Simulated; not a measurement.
# PbF2, r2SCAN: a self-consistent calculation at fixed positions

Program: an electronic-structure code (development build), plane waves with its own PAW datasets. The cell is a slab in vacuum. It was generated, and needn't be a real material.

## Input

Lengths are in Å, energies in eV and positions fractional. Keys for the starting density, mixing and convergence are left out.

```yaml
crystal:
  lattice:
    - [4.151996, 0.0, 0.0]
    - [2.052959, -3.550853, 0.0]
    - [0.0, 0.0, 10.642644]
  atoms:
    - { symbol: Pb, position: [0.070041, 0.001072, 0.045103] }
    - { symbol: F, position: [0.353803, 0.394513, 0.138329] }
    - { symbol: F, position: [0.02524, 0.099891, 0.280284] }
kpoints:
  mp_grid: { grid: [5, 5, 1], shift: [0.5, 0.5, 0.0] }
magnetization:
  spin_polarized: false
scf:
  occupations: { method: fermi_dirac, width: 0.0231 }
  lower_state_search: "off"
hamiltonian:
  pseudopotentials: { kind: paw }
  xc: r2scan
basis:
  ecutwfc: 500
```

## Result

- Free energy: -13538.3877 eV per cell, -4512.7959 eV per atom (its zero depends on the PAW datasets)
- Energy extrapolated to zero smearing: -13538.3877 eV per cell
- Valence electrons: 28
- k-points at the start of the run: 13
- Spin: not polarised

Electrons near each atom are the smooth valence density's integral over a sphere (radii in Å: Pb 1.40, F 0.96). The spheres may overlap, only waves up to 11 Å⁻¹ are summed, and the values aren't ionic charges.

| Atom | Electrons |
|---|---|
| Pb 1 | 11.69 |
| F 2 | 6.60 |
| F 3 | 6.53 |

Long-wave Fourier components of the smooth valence density, as its integral over the cell times exp(-iG·r), in electrons:

| h k l | d, Å | Re | Im |
|---|---|---|---|
| 0 0 1 | 10.643 | 15.4 | -15.9 |
| 0 0 2 | 5.321 | 1.89 | -9.71 |
| 1 0 0 | 3.595 | 10.2 | -9.43 |
| 1 1 0 | 3.574 | 12.0 | -1.99 |
| 0 1 0 | 3.551 | 8.75 | -7.26 |
| 0 0 3 | 3.547 | 3.97 | -4.31 |
| 1 0 1 | 3.405 | -1.47 | -11.3 |
| 1 0 -1 | 3.405 | 9.35 | -1.28 |
| 1 1 1 | 3.388 | 5.88 | -4.95 |
| 1 1 -1 | 3.388 | 7.04 | 7.13 |
| 0 1 1 | 3.368 | -1.97 | -5.17 |
| 0 1 -1 | 3.368 | 10.2 | 1.54 |
| 1 0 2 | 2.979 | -4.40 | 0.49 |
| 1 0 -2 | 2.979 | 6.88 | -2.95 |

This state isn't known to be the ground state.
